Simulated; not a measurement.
# CuBr, LC-ωPBE: a self-consistent calculation at fixed positions

Program: an electronic-structure code (development build), plane waves with its own PAW datasets. The cell is a known structure type with other elements put in, at an estimated volume. It was generated, and needn't be a real material.

## Input

Lengths are in Å, energies in eV and positions fractional. Keys for the starting density, mixing and convergence are left out.

```yaml
crystal:
  lattice:
    - [3.602309, 0.0, 0.0]
    - [0.0, 3.602309, 0.0]
    - [0.0, 0.0, 3.602309]
  atoms:
    - { symbol: Cu, position: [0.0, 0.0, 0.0], spin: 1.0 }
    - { symbol: Br, position: [0.5, 0.5, 0.5], spin: 0.0 }
kpoints:
  mp_grid: { grid: [3, 3, 3], shift: [0, 0, 0] }
magnetization:
  spin_polarized: true
scf:
  occupations: { method: fermi_dirac }
hamiltonian:
  pseudopotentials: { kind: paw }
  xc: lc_wpbe
basis:
  ecutwfc: 420
```

## Result

The hybrid ran on the mesh above. Its free energy and density were then corrected to a 5×5×5 mesh, by adding the change that a PBE run showed between the two meshes.

- Free energy: -9409.4192 eV per cell, -4704.7096 eV per atom (its zero depends on the PAW datasets)
- Valence electrons: 26
- k-points at the start of the run: 4
- Spin: collinear, with every site's spin moment under 0.01 μB

Electrons near each atom are the smooth valence density's integral over a sphere (radii in Å: Cu 1.40, Br 1.40). The spheres may overlap, only waves up to 11 Å⁻¹ are summed, and the values aren't ionic charges.

| Atom | Electrons |
|---|---|
| Cu 1 | 17.75 |
| Br 2 | 6.14 |

Long-wave Fourier components of the smooth valence density, as the integral over the cell of the density times exp(-iG·r), in electrons:

| h k l | d, Å | Re | Im |
|---|---|---|---|
| 0 0 1 | 3.602 | 11.8 | 0.00 |
| 0 1 0 | 3.602 | 11.8 | 0.00 |
| 1 0 0 | 3.602 | 11.8 | 0.00 |
| 0 1 1 | 2.547 | 15.5 | 0.00 |
| 0 1 -1 | 2.547 | 15.5 | 0.00 |
| 1 0 1 | 2.547 | 15.5 | 0.00 |
| 1 0 -1 | 2.547 | 15.5 | 0.00 |
| 1 1 0 | 2.547 | 15.5 | 0.00 |
| 1 -1 0 | 2.547 | 15.5 | 0.00 |
| 1 1 1 | 2.080 | 11.1 | 0.00 |
| 1 1 -1 | 2.080 | 11.1 | 0.00 |
| 1 -1 1 | 2.080 | 11.1 | 0.00 |
| 1 -1 -1 | 2.080 | 11.1 | 0.00 |
| 0 0 2 | 1.801 | 11.0 | 0.00 |

This state isn't known to be the ground state.
